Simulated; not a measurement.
# Bi2Na6, PBE: a self-consistent calculation at fixed positions

Program: an electronic-structure code (development build), plane waves with its own PAW datasets. The cell is a known structure type with other elements put in, at an estimated volume, with no exact symmetry. It was generated, and needn't be a real material.

## Input

Lengths are in Å, energies in eV and positions fractional. Keys for the starting density, mixing and convergence are left out.

```yaml
crystal:
  lattice:
    - [5.51099114, -0.0984036, -0.06574297]
    - [-2.84071591, 4.92438815, 0.00663167]
    - [-0.11651044, -0.05369709, 10.20448313]
  atoms:
    - { symbol: Bi, position: [0.335757, 0.626094, 0.243358] }
    - { symbol: Bi, position: [0.704339, 0.358721, 0.758142] }
    - { symbol: Na, position: [0.002884, 0.020449, 0.276722] }
    - { symbol: Na, position: [0.018178, 0.018752, 0.725828] }
    - { symbol: Na, position: [0.296874, 0.659648, 0.585686] }
    - { symbol: Na, position: [0.661433, 0.347498, 0.100885] }
    - { symbol: Na, position: [0.375979, 0.682272, 0.929763] }
    - { symbol: Na, position: [0.690325, 0.369429, 0.431474] }
kpoints:
  mp_grid: { grid: [4, 4, 2], shift: [0.5, 0.5, 0.0] }
magnetization:
  spin_polarized: false
scf:
  occupations: { method: fermi_dirac }
  lower_state_search: "off"
hamiltonian:
  pseudopotentials: { kind: paw }
  xc: pbe
basis:
  ecutwfc: 420
```

## Result

- Free energy: -33714.4229 eV per cell, -4214.3029 eV per atom (its zero depends on the PAW datasets)
- Energy extrapolated to zero smearing: -33714.4169 eV per cell
- Valence electrons: 84
- k-points at the start of the run: 16
- Spin: not polarised

Electrons near each atom are the smooth valence density's integral over a sphere (radii in Å: Bi 1.40, Na 1.40). The spheres may overlap, only waves up to 11 Å⁻¹ are summed, and the values aren't ionic charges.

| Atom | Electrons |
|---|---|
| Bi 1 | 12.90 |
| Bi 2 | 12.88 |
| Na 3 | 8.27 |
| Na 4 | 8.25 |
| Na 5 | 8.21 |
| Na 6 | 8.21 |
| Na 7 | 8.20 |
| Na 8 | 8.21 |

Long-wave Fourier components of the smooth valence density, as its integral over the cell times exp(-iG·r), in electrons:

| h k l | d, Å | Re | Im |
|---|---|---|---|
| 0 0 1 | 10.202 | -1.92 | -0.58 |
| 0 0 2 | 5.101 | -22.6 | -1.93 |
| 0 1 0 | 4.873 | -17.3 | -1.07 |
| 1 -1 0 | 4.869 | -8.17 | 1.61 |
| 1 0 0 | 4.723 | -8.40 | 1.06 |
| 1 -1 -1 | 4.421 | -8.02 | 5.84 |
| 0 1 -1 | 4.416 | -5.34 | -1.15 |
| 0 1 1 | 4.378 | 2.90 | 3.10 |
| 1 -1 1 | 4.369 | 7.16 | -2.00 |
| 1 0 -1 | 4.329 | 0.05 | -2.12 |
| 1 0 1 | 4.245 | -12.5 | 3.01 |
| 1 -1 -2 | 3.549 | -11.9 | -3.79 |
| 0 1 -2 | 3.543 | -8.98 | 2.56 |
| 1 0 -2 | 3.511 | -9.85 | -0.17 |

This state isn't known to be the ground state.
